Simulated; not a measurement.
# Pd4Sn2Mn2, r2SCAN: a self-consistent calculation at fixed positions

Program: an electronic-structure code (development build), plane waves with its own PAW datasets. The cell is strained, with displaced atoms. It was generated, and needn't be a real material.

## Input

Lengths are in Å, energies in eV and positions fractional. Keys for the starting density, mixing and convergence are left out.

```yaml
crystal:
  lattice:
    - [-3.266985, -0.034442, 3.171322]
    - [3.177621, -0.072108, 3.081957]
    - [-0.037666, 6.416803, -0.10655]
  atoms:
    - { symbol: Pd, position: [0.009628, 0.028952, 0.504607] }
    - { symbol: Pd, position: [0.482016, 0.4855, 0.001434] }
    - { symbol: Sn, position: [0.995847, 0.50725, 0.761131] }
    - { symbol: Sn, position: [0.504689, 0.983644, 0.246341] }
    - { symbol: Mn, position: [0.012871, 0.493009, 0.243865] }
    - { symbol: Mn, position: [0.452348, 0.998135, 0.768286] }
    - { symbol: Pd, position: [0.016969, 0.987831, 0.005567] }
    - { symbol: Pd, position: [0.51375, 0.468135, 0.509682] }
kpoints:
  mp_grid: { grid: [4, 4, 3], shift: [0.5, 0.5, 0.5] }
magnetization:
  spin_polarized: false
scf:
  occupations: { method: fermi_dirac }
  lower_state_search: "off"
hamiltonian:
  pseudopotentials: { kind: paw }
  xc: r2scan
basis:
  ecutwfc: 500
```

## Result

- Free energy: -47825.9985 eV per cell, -5978.2498 eV per atom (its zero depends on the PAW datasets)
- Energy extrapolated to zero smearing: -47825.7482 eV per cell
- Valence electrons: 130
- k-points at the start of the run: 24
- Spin: not polarised

Electrons near each atom are the smooth valence density's integral over a sphere (radii in Å: Pd 1.40, Sn 1.40, Mn 1.40). The spheres may overlap, only waves up to 11 Å⁻¹ are summed, and the values aren't ionic charges.

| Atom | Electrons |
|---|---|
| Pd 1 | 17.40 |
| Pd 2 | 17.49 |
| Sn 3 | 12.40 |
| Sn 4 | 12.37 |
| Mn 5 | 14.27 |
| Mn 6 | 14.35 |
| Pd 7 | 17.51 |
| Pd 8 | 17.38 |

Long-wave Fourier components of the smooth valence density, as the integral over the cell of the density times exp(-iG·r), in electrons:

| h k l | d, Å | Re | Im |
|---|---|---|---|
| 0 0 1 | 6.414 | 3.24 | 0.64 |
| 1 0 0 | 4.551 | 0.56 | -7.02 |
| 0 1 0 | 4.423 | 0.03 | -4.61 |
| 1 0 -1 | 3.740 | -2.84 | 0.60 |
| 0 1 -1 | 3.698 | 0.23 | 1.55 |
| 1 0 1 | 3.684 | 1.97 | -8.05 |
| 0 1 1 | 3.587 | 0.53 | 8.37 |
| 1 -1 0 | 3.221 | 10.2 | -5.22 |
| 0 0 2 | 3.207 | 10.6 | -0.85 |
| 1 1 0 | 3.124 | 9.94 | -2.80 |
| 1 -1 1 | 2.893 | 3.98 | 0.58 |
| 1 -1 -1 | 2.864 | -7.67 | -1.15 |
| 1 1 -1 | 2.847 | -4.78 | 1.98 |
| 1 1 1 | 2.772 | 0.69 | 3.97 |

This state isn't known to be the ground state. Spin polarisation was switched off, and a magnetic state may lie much lower.
